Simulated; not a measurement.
# As4Nb5Pd4, r2SCAN: a self-consistent calculation at fixed positions

Program: an electronic-structure code (development build), plane waves with its own PAW datasets. The cell is strained, with displaced atoms. It was generated, and needn't be a real material.

## Input

Lengths are in Å, energies in eV and positions fractional. Keys for the starting density, mixing and convergence are left out.

```yaml
crystal:
  lattice:
    - [-0.009708, 0.000314, 3.834135]
    - [5.22189, -5.264834, 1.903245]
    - [5.196135, 5.22937, -1.930025]
  atoms:
    - { symbol: As, position: [0.280457, 0.810157, 0.342285] }
    - { symbol: As, position: [0.145482, 0.706293, 0.847221] }
    - { symbol: As, position: [0.79486, 0.172156, 0.689041] }
    - { symbol: As, position: [0.984239, 0.320114, 0.221097] }
    - { symbol: Nb, position: [0.395604, 0.89106, 0.71481] }
    - { symbol: Nb, position: [0.242758, 0.349444, 0.934167] }
    - { symbol: Nb, position: [0.590898, 0.061224, 0.311115] }
    - { symbol: Nb, position: [0.669296, 0.683318, 0.059216] }
    - { symbol: Pd, position: [0.098413, 0.276888, 0.570198] }
    - { symbol: Pd, position: [0.432346, 0.498473, 0.320286] }
    - { symbol: Pd, position: [0.841684, 0.737046, 0.473691] }
    - { symbol: Pd, position: [0.550066, 0.489012, 0.680243] }
    - { symbol: Nb, position: [0.063713, 0.005958, 0.024005] }
kpoints:
  mp_grid: { grid: [5, 3, 3], shift: [0.0, 0.0, 0.0] }
magnetization:
  spin_polarized: false
scf:
  occupations: { method: fermi_dirac }
  lower_state_search: "off"
hamiltonian:
  pseudopotentials: { kind: paw }
  xc: r2scan
basis:
  ecutwfc: 500
```

## Result

- Free energy: -70220.5582 eV per cell, -5401.5814 eV per atom (its zero depends on the PAW datasets)
- Energy extrapolated to zero smearing: -70220.4640 eV per cell
- Valence electrons: 197
- k-points at the start of the run: 23
- Spin: not polarised

Electrons near each atom are the smooth valence density's integral over a sphere (radii in Å: As 1.40, Nb 1.40, Pd 1.40). The spheres may overlap, only waves up to 11 Å⁻¹ are summed, and the values aren't ionic charges.

| Atom | Electrons |
|---|---|
| As 1 | 15.20 |
| As 2 | 15.06 |
| As 3 | 15.29 |
| As 4 | 14.53 |
| Nb 5 | 11.48 |
| Nb 6 | 11.21 |
| Nb 7 | 11.39 |
| Nb 8 | 11.52 |
| Pd 9 | 18.10 |
| Pd 10 | 17.71 |
| Pd 11 | 17.97 |
| Pd 12 | 17.66 |
| Nb 13 | 11.45 |

Long-wave Fourier components of the smooth valence density, as its integral over the cell times exp(-iG·r), in electrons:

| h k l | d, Å | Re | Im |
|---|---|---|---|
| 0 1 0 | 7.419 | -15.8 | 4.06 |
| 0 0 1 | 7.368 | -22.1 | 2.65 |
| 0 1 -1 | 5.247 | -1.18 | 2.84 |
| 0 1 1 | 5.209 | 10.0 | 2.35 |
| 0 2 0 | 3.709 | -22.8 | 9.06 |
| 0 0 2 | 3.684 | -16.8 | 3.40 |
| 1 0 -1 | 3.604 | 7.66 | -13.7 |
| 1 0 0 | 3.601 | 2.90 | -10.7 |
| 1 1 -1 | 3.601 | 4.66 | -9.98 |
| 1 1 0 | 3.592 | 16.3 | -13.0 |
| 0 2 -1 | 3.323 | 3.97 | 2.85 |
| 0 1 -2 | 3.309 | 35.6 | 12.2 |
| 0 2 1 | 3.304 | 17.1 | -10.7 |
| 0 1 2 | 3.290 | -24.5 | 10.6 |

This state isn't known to be the ground state.
